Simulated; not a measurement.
# Gd2Zn5Ge3Bi, a composed functional: a self-consistent calculation at fixed positions

Program: an electronic-structure code (development build), plane waves with its own PAW datasets. The cell is a crystal's, with a point defect. It was generated, and needn't be a real material.

## Input

Lengths are in Å, energies in eV and positions fractional. Keys for the starting density, mixing and convergence are left out.

```yaml
crystal:
  lattice:
    - [4.003636, 6.656761, -0.072418]
    - [-3.778635, 6.526856, 0.076458]
    - [-0.078997, 0.001238, 4.216979]
  atoms:
    - { symbol: Gd, position: [0.311864, 0.335812, 0.038515] }
    - { symbol: Gd, position: [0.658945, 0.63384, 0.959566] }
    - { symbol: Zn, position: [0.69963, 0.291937, 0.518257] }
    - { symbol: Zn, position: [0.283279, 0.985245, 0.544604] }
    - { symbol: Zn, position: [0.975529, 0.735563, 0.410208] }
    - { symbol: Ge, position: [0.393939, 0.662701, 0.494024] }
    - { symbol: Ge, position: [0.644586, 0.983126, 0.530327] }
    - { symbol: Ge, position: [0.983502, 0.355479, 0.495418] }
    - { symbol: Zn, position: [0.204608, 0.761055, 0.038206] }
    - { symbol: Zn, position: [0.843591, 0.956253, 0.971993] }
    - { symbol: Bi, position: [0.052114, 0.214363, 0.053679] }
kpoints:
  mp_grid: { grid: [3, 3, 4], shift: [0.5, 0.5, 0.0] }
magnetization:
  spin_polarized: false
scf:
  occupations: { method: fermi_dirac, width: 0.1416 }
  lower_state_search: "off"
hamiltonian:
  pseudopotentials: { kind: paw }
  xc: { exchange: { slater: 0.58, b88: 0.42 }, correlation: vwn5 }
basis:
  ecutwfc: 420
```

## Result

- Free energy: -60055.2836 eV per cell, -5459.5712 eV per atom (its zero depends on the PAW datasets)
- Energy extrapolated to zero smearing: -60053.9610 eV per cell
- Valence electrons: 153
- k-points at the start of the run: 19
- Spin: not polarised

Electrons near each atom are the smooth valence density's integral over a sphere (radii in Å: Gd 1.40, Zn 1.40, Ge 1.40, Bi 1.40). The spheres may overlap, only waves up to 11 Å⁻¹ are summed, and the values aren't ionic charges.

| Atom | Electrons |
|---|---|
| Gd 1 | 15.99 |
| Gd 2 | 15.97 |
| Zn 3 | 11.33 |
| Zn 4 | 11.57 |
| Zn 5 | 11.41 |
| Ge 6 | 13.38 |
| Ge 7 | 13.09 |
| Ge 8 | 13.79 |
| Zn 9 | 11.57 |
| Zn 10 | 11.45 |
| Bi 11 | 13.61 |

Long-wave Fourier components of the smooth valence density, as its integral over the cell times exp(-iG·r), in electrons:

| h k l | d, Å | Re | Im |
|---|---|---|---|
| 1 0 0 | 6.797 | 6.86 | -2.01 |
| 0 1 0 | 6.599 | 0.90 | 3.23 |
| 1 1 0 | 6.589 | 2.56 | -8.28 |
| 0 0 1 | 4.215 | -6.57 | -3.95 |
| 1 -1 0 | 3.887 | 3.65 | 15.8 |
| 2 1 0 | 3.881 | -14.2 | -6.29 |
| 1 2 0 | 3.770 | -12.4 | 30.8 |
| 1 0 -1 | 3.635 | 15.9 | 1.22 |
| 0 1 1 | 3.606 | -6.97 | 5.12 |
| 1 1 1 | 3.553 | 3.83 | 5.87 |
| 1 1 -1 | 3.548 | -9.28 | 5.95 |
| 1 0 1 | 3.531 | -2.78 | -19.1 |
| 0 1 -1 | 3.500 | -5.92 | -5.30 |
| 2 0 0 | 3.399 | -13.9 | -1.29 |

This state isn't known to be the ground state.
